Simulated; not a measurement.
# Cl16Au4Tl4, r2SCAN: a self-consistent calculation at fixed positions

Program: an electronic-structure code (development build), plane waves with its own PAW datasets. The cell is a crystal's, with a point defect. It was generated, and needn't be a real material.

## Input

Lengths are in Å, energies in eV and positions fractional. Keys for the starting density, mixing and convergence are left out.

```yaml
crystal:
  lattice:
    - [6.404058, 9.022732, 0.045015]
    - [5.912237, -2.661459, 0.060991]
    - [1.902395, 0.098582, -9.542545]
  atoms:
    - { symbol: Cl, position: [0.999722, 0.503995, 0.497751] }
    - { symbol: Au, position: [0.495808, 0.995928, 0.500495] }
    - { symbol: Au, position: [0.25007, 0.245576, 0.998463] }
    - { symbol: Au, position: [0.753815, 0.747638, 0.999727] }
    - { symbol: Tl, position: [0.113453, 0.883752, 0.756174] }
    - { symbol: Tl, position: [0.611071, 0.394781, 0.753353] }
    - { symbol: Tl, position: [0.387735, 0.609812, 0.249107] }
    - { symbol: Tl, position: [0.882668, 0.114776, 0.250999] }
    - { symbol: Cl, position: [0.399353, 0.724651, 0.567215] }
    - { symbol: Cl, position: [0.893312, 0.225202, 0.564818] }
    - { symbol: Cl, position: [0.340466, 0.538784, 0.929433] }
    - { symbol: Cl, position: [0.836842, 0.040474, 0.926768] }
    - { symbol: Cl, position: [0.101618, 0.777937, 0.43073] }
    - { symbol: Cl, position: [0.603857, 0.279636, 0.43152] }
    - { symbol: Cl, position: [0.169062, 0.961422, 0.071684] }
    - { symbol: Cl, position: [0.665769, 0.457748, 0.072905] }
    - { symbol: Cl, position: [0.365504, 0.177257, 0.646166] }
    - { symbol: Cl, position: [0.859879, 0.682706, 0.647889] }
    - { symbol: Cl, position: [0.09025, 0.370596, 0.856376] }
    - { symbol: Cl, position: [0.590641, 0.876222, 0.857108] }
    - { symbol: Cl, position: [0.136636, 0.321347, 0.355508] }
    - { symbol: Au, position: [0.638711, 0.820813, 0.358773] }
    - { symbol: Cl, position: [0.407487, 0.13445, 0.144136] }
    - { symbol: Cl, position: [0.905477, 0.636558, 0.145695] }
kpoints:
  mp_grid: { grid: [2, 3, 2], shift: [0.5, 0.5, 0.5] }
magnetization:
  spin_polarized: false
scf:
  occupations: { method: fermi_dirac, width: 0.0366 }
  lower_state_search: "off"
hamiltonian:
  pseudopotentials: { kind: paw }
  xc: r2scan
basis:
  ecutwfc: 500
```

## Result

- Free energy: -115836.2657 eV per cell, -4826.5111 eV per atom (its zero depends on the PAW datasets)
- Energy extrapolated to zero smearing: -115836.2657 eV per cell
- Valence electrons: 240
- k-points at the start of the run: 6
- Spin: not polarised

Electrons near each atom are the smooth valence density's integral over a sphere (radii in Å: Cl 1.28, Au 1.40, Tl 1.40). The spheres may overlap, only waves up to 11 Å⁻¹ are summed, and the values aren't ionic charges.

| Atom | Electrons |
|---|---|
| Cl 1 | 6.16 |
| Au 2 | 18.39 |
| Au 3 | 18.09 |
| Au 4 | 18.07 |
| Tl 5 | 11.09 |
| Tl 6 | 11.10 |
| Tl 7 | 11.10 |
| Tl 8 | 11.09 |
| Cl 9 | 6.30 |
| Cl 10 | 6.13 |
| Cl 11 | 6.25 |
| Cl 12 | 6.27 |
| Cl 13 | 6.14 |
| Cl 14 | 6.21 |
| Cl 15 | 6.32 |
| Cl 16 | 6.26 |
| Cl 17 | 6.32 |
| Cl 18 | 6.13 |
| Cl 19 | 6.21 |
| Cl 20 | 6.18 |
| Cl 21 | 6.14 |
| Au 22 | 18.00 |
| Cl 23 | 6.21 |
| Cl 24 | 6.24 |

Long-wave Fourier components of the smooth valence density, as the integral over the cell of the density times exp(-iG·r), in electrons:

| h k l | d, Å | Re | Im |
|---|---|---|---|
| 1 0 0 | 10.814 | -19.6 | 9.08 |
| 0 0 1 | 9.560 | 4.65 | -8.77 |
| 1 0 1 | 7.499 | 23.2 | -0.35 |
| 1 0 -1 | 6.867 | 9.13 | -10.8 |
| 0 1 0 | 6.294 | 15.5 | 10.4 |
| 1 1 0 | 5.915 | -34.3 | -3.48 |
| 0 1 1 | 5.649 | -6.59 | -10.0 |
| 1 1 1 | 5.508 | -6.74 | 9.71 |
| 2 0 0 | 5.407 | -5.38 | -8.01 |
| 1 -1 0 | 5.063 | 22.2 | 7.98 |
| 0 1 -1 | 4.936 | -19.4 | -3.17 |
| 2 0 1 | 4.896 | -44.3 | 8.42 |
| 0 0 2 | 4.780 | 27.0 | 11.9 |
| 1 1 -1 | 4.658 | -1.65 | -4.94 |

This state isn't known to be the ground state.
